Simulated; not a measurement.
# Se8Bi2Ca2Ag4, r2SCAN: a self-consistent calculation at fixed positions

Program: an electronic-structure code (development build), plane waves with its own PAW datasets. The cell is a slab in vacuum. It was generated, and needn't be a real material.

## Input

Lengths are in Å, energies in eV and positions fractional. Keys for the starting density, mixing and convergence are left out.

```yaml
crystal:
  lattice:
    - [7.594937, 0.0, 0.0]
    - [-0.325971, 7.081397, 0.0]
    - [0.0, 0.0, 23.69857387]
  atoms:
    - { symbol: Se, position: [0.646029, 0.133308, 0.35867137] }
    - { symbol: Se, position: [0.36653, 0.69469, 0.54136643] }
    - { symbol: Bi, position: [0.647885, 0.527971, 0.36116826] }
    - { symbol: Bi, position: [0.344368, 0.050087, 0.54602977] }
    - { symbol: Se, position: [0.174143, 0.149023, 0.4483549] }
    - { symbol: Se, position: [0.806142, 0.645861, 0.4488713] }
    - { symbol: Se, position: [0.180136, 0.160611, 0.63226944] }
    - { symbol: Se, position: [0.827988, 0.652517, 0.63705008] }
    - { symbol: Ca, position: [0.328019, 0.037273, 0.36891714] }
    - { symbol: Ca, position: [0.661952, 0.55372, 0.54502058] }
    - { symbol: Ag, position: [0.157385, 0.524294, 0.46089586] }
    - { symbol: Ag, position: [0.824703, 0.003401, 0.45038117] }
    - { symbol: Ag, position: [0.152724, 0.531719, 0.63810148] }
    - { symbol: Ag, position: [0.832412, 0.033485, 0.64132863] }
    - { symbol: Se, position: [0.333838, 0.690703, 0.3594002] }
    - { symbol: Se, position: [0.662488, 0.173445, 0.54548333] }
kpoints:
  mp_grid: { grid: [3, 3, 1], shift: [0.5, 0.0, 0.0] }
magnetization:
  spin_polarized: false
scf:
  occupations: { method: fermi_dirac }
  lower_state_search: "off"
hamiltonian:
  pseudopotentials: { kind: paw }
  xc: r2scan
efield:
  axis: 3
  dipole_correction: true
basis:
  ecutwfc: 500
```

## Result

- Free energy: -102709.6729 eV per cell, -6419.3546 eV per atom (its zero depends on the PAW datasets)
- Energy extrapolated to zero smearing: -102709.5929 eV per cell
- Valence electrons: 254
- k-points at the start of the run: 5
- Spin: not polarised

Electrons near each atom are the smooth valence density's integral over a sphere (radii in Å: Se 1.40, Bi 1.40, Ca 1.40, Ag 1.40). The spheres may overlap, only waves up to 11 Å⁻¹ are summed, and the values aren't ionic charges.

| Atom | Electrons |
|---|---|
| Se 1 | 15.06 |
| Se 2 | 15.16 |
| Bi 3 | 12.74 |
| Bi 4 | 12.87 |
| Se 5 | 15.15 |
| Se 6 | 15.21 |
| Se 7 | 14.99 |
| Se 8 | 15.00 |
| Ca 9 | 8.86 |
| Ca 10 | 8.74 |
| Ag 11 | 17.89 |
| Ag 12 | 17.95 |
| Ag 13 | 17.89 |
| Ag 14 | 17.85 |
| Se 15 | 15.08 |
| Se 16 | 15.09 |

Long-wave Fourier components of the smooth valence density, as its integral over the cell times exp(-iG·r), in electrons:

| h k l | d, Å | Re | Im |
|---|---|---|---|
| 0 0 1 | 23.699 | -202 | 4.74 |
| 0 0 2 | 11.849 | 82.6 | -3.91 |
| 0 0 3 | 7.899 | 25.2 | -4.29 |
| 1 0 0 | 7.587 | 3.49 | 2.46 |
| 1 0 1 | 7.226 | 0.06 | 29.3 |
| 1 0 -1 | 7.226 | -4.81 | -29.9 |
| 0 1 0 | 7.081 | 5.26 | 4.50 |
| 0 1 1 | 6.785 | -1.54 | -2.92 |
| 0 1 -1 | 6.785 | -8.49 | -3.60 |
| 1 0 2 | 6.389 | -4.69 | -31.1 |
| 1 0 -2 | 6.389 | 3.72 | 23.3 |
| 0 1 2 | 6.079 | -1.23 | 0.37 |
| 0 1 -2 | 6.079 | 9.02 | 1.16 |
| 0 0 4 | 5.925 | -61.3 | 16.2 |

This state isn't known to be the ground state.
